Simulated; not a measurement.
# Pt2DyMg2, PBE: a self-consistent calculation at fixed positions

Program: an electronic-structure code (development build), plane waves with its own PAW datasets. The cell is a known structure type with other elements put in, then strained and with its atoms displaced. It was generated, and needn't be a real material.

## Input

Lengths are in Å, energies in eV and positions fractional. Keys for the starting density, mixing and convergence are left out.

```yaml
crystal:
  lattice:
    - [0.027369, 4.090081, -0.015452]
    - [4.268009, 0.027369, -0.053072]
    - [2.210387, 2.07698, -5.19492]
  atoms:
    - { symbol: Pt, position: [0.740446, 0.266849, 0.504335] }
    - { symbol: Pt, position: [0.290347, 0.736107, 0.502413] }
    - { symbol: Dy, position: [0.013075, 0.024328, 0.991935] }
    - { symbol: Mg, position: [0.356682, 0.374223, 0.250965] }
    - { symbol: Mg, position: [0.605984, 0.592297, 0.76356] }
kpoints:
  mp_grid: { grid: [5, 5, 4], shift: [0.5, 0.0, 0.5] }
magnetization:
  spin_polarized: false
scf:
  occupations: { method: fermi_dirac }
  lower_state_search: "off"
hamiltonian:
  pseudopotentials: { kind: paw }
  xc: pbe
basis:
  ecutwfc: 420
```

## Result

- Free energy: -39496.9812 eV per cell, -7899.3962 eV per atom (its zero depends on the PAW datasets)
- Energy extrapolated to zero smearing: -39496.5650 eV per cell
- Valence electrons: 76
- k-points at the start of the run: 50
- Spin: not polarised

Electrons near each atom are the smooth valence density's integral over a sphere (radii in Å: Pt 1.40, Dy 1.40, Mg 1.40). The spheres may overlap, only waves up to 11 Å⁻¹ are summed, and the values aren't ionic charges.

| Atom | Electrons |
|---|---|
| Pt 1 | 17.15 |
| Pt 2 | 17.16 |
| Dy 3 | 17.89 |
| Mg 4 | 9.73 |
| Mg 5 | 9.82 |

Long-wave Fourier components of the smooth valence density, as its integral over the cell times exp(-iG·r), in electrons:

| h k l | d, Å | Re | Im |
|---|---|---|---|
| 0 0 1 | 5.159 | -12.9 | 1.46 |
| 0 1 1 | 3.978 | 7.06 | -2.26 |
| 0 1 0 | 3.909 | -0.15 | -3.55 |
| 1 0 1 | 3.811 | 7.04 | -1.77 |
| 1 0 0 | 3.793 | -0.55 | -2.12 |
| 1 1 1 | 2.972 | 4.94 | 2.97 |
| 1 -1 0 | 2.933 | 5.94 | 2.87 |
| 0 1 2 | 2.711 | 19.4 | -0.36 |
| 0 1 -1 | 2.646 | 21.0 | -1.11 |
| 1 0 2 | 2.642 | 17.5 | 0.84 |
| 1 0 -1 | 2.623 | 23.3 | -0.28 |
| 1 1 2 | 2.600 | 29.3 | -4.33 |
| 0 0 2 | 2.580 | 16.5 | 1.55 |
| 1 -1 -1 | 2.563 | 28.1 | -1.00 |

This state isn't known to be the ground state.
